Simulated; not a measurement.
# Co2Si2Ho, PBE: a self-consistent calculation at fixed positions

Program: an electronic-structure code (development build), plane waves with its own PAW datasets. The cell is a known structure type with other elements put in, at an estimated volume. It was generated, and needn't be a real material.

## Input

Lengths are in Å, energies in eV and positions fractional. Keys for the starting density, mixing and convergence are left out.

```yaml
crystal:
  lattice:
    - [0.0, 4.042284, 0.0]
    - [4.042284, 0.0, 0.0]
    - [2.021142, 2.021142, -4.848307]
  atoms:
    - { symbol: Co, position: [0.75, 0.25, 0.5] }
    - { symbol: Co, position: [0.25, 0.75, 0.5] }
    - { symbol: Si, position: [0.372, 0.372, 0.256] }
    - { symbol: Si, position: [0.628, 0.628, 0.744] }
    - { symbol: Ho, position: [0.0, 0.0, 0.0] }
kpoints:
  mp_grid: { grid: [5, 5, 4], shift: [0.0, 0.0, 0.5] }
magnetization:
  spin_polarized: false
scf:
  occupations: { method: gaussian, width: 0.0125 }
  lower_state_search: "off"
hamiltonian:
  pseudopotentials: { kind: paw }
  xc: pbe
basis:
  ecutwfc: 420
```

## Result

- Free energy: -22843.9730 eV per cell, -4568.7946 eV per atom (its zero depends on the PAW datasets)
- Energy extrapolated to zero smearing: -22843.9699 eV per cell
- Valence electrons: 63
- k-points at the start of the run: 30
- Spin: not polarised

Electrons near each atom are the smooth valence density's integral over a sphere (radii in Å: Co 1.39, Si 1.40, Ho 1.40). The spheres may overlap, only waves up to 11 Å⁻¹ are summed, and the values aren't ionic charges.

| Atom | Electrons |
|---|---|
| Co 1 | 16.84 |
| Co 2 | 16.84 |
| Si 3 | 3.62 |
| Si 4 | 3.62 |
| Ho 5 | 18.91 |

Long-wave Fourier components of the smooth valence density, as its integral over the cell times exp(-iG·r), in electrons:

| h k l | d, Å | Re | Im |
|---|---|---|---|
| 0 0 1 | 4.848 | -13.0 | 0.00 |
| 0 1 0 | 3.731 | 13.0 | 0.00 |
| 0 1 1 | 3.731 | 13.0 | 0.00 |
| 1 0 0 | 3.731 | 13.0 | 0.00 |
| 1 0 1 | 3.731 | 13.0 | 0.00 |
| 1 1 1 | 2.858 | -9.67 | 0.00 |
| 1 -1 0 | 2.858 | -9.67 | 0.00 |
| 0 1 2 | 2.524 | 12.7 | 0.00 |
| 0 1 -1 | 2.524 | 12.7 | 0.00 |
| 1 0 2 | 2.524 | 12.7 | 0.00 |
| 1 0 -1 | 2.524 | 12.7 | 0.00 |
| 1 1 0 | 2.462 | 34.0 | 0.00 |
| 1 1 2 | 2.462 | 34.0 | 0.00 |
| 1 -1 1 | 2.462 | 34.0 | 0.00 |

This state isn't known to be the ground state.
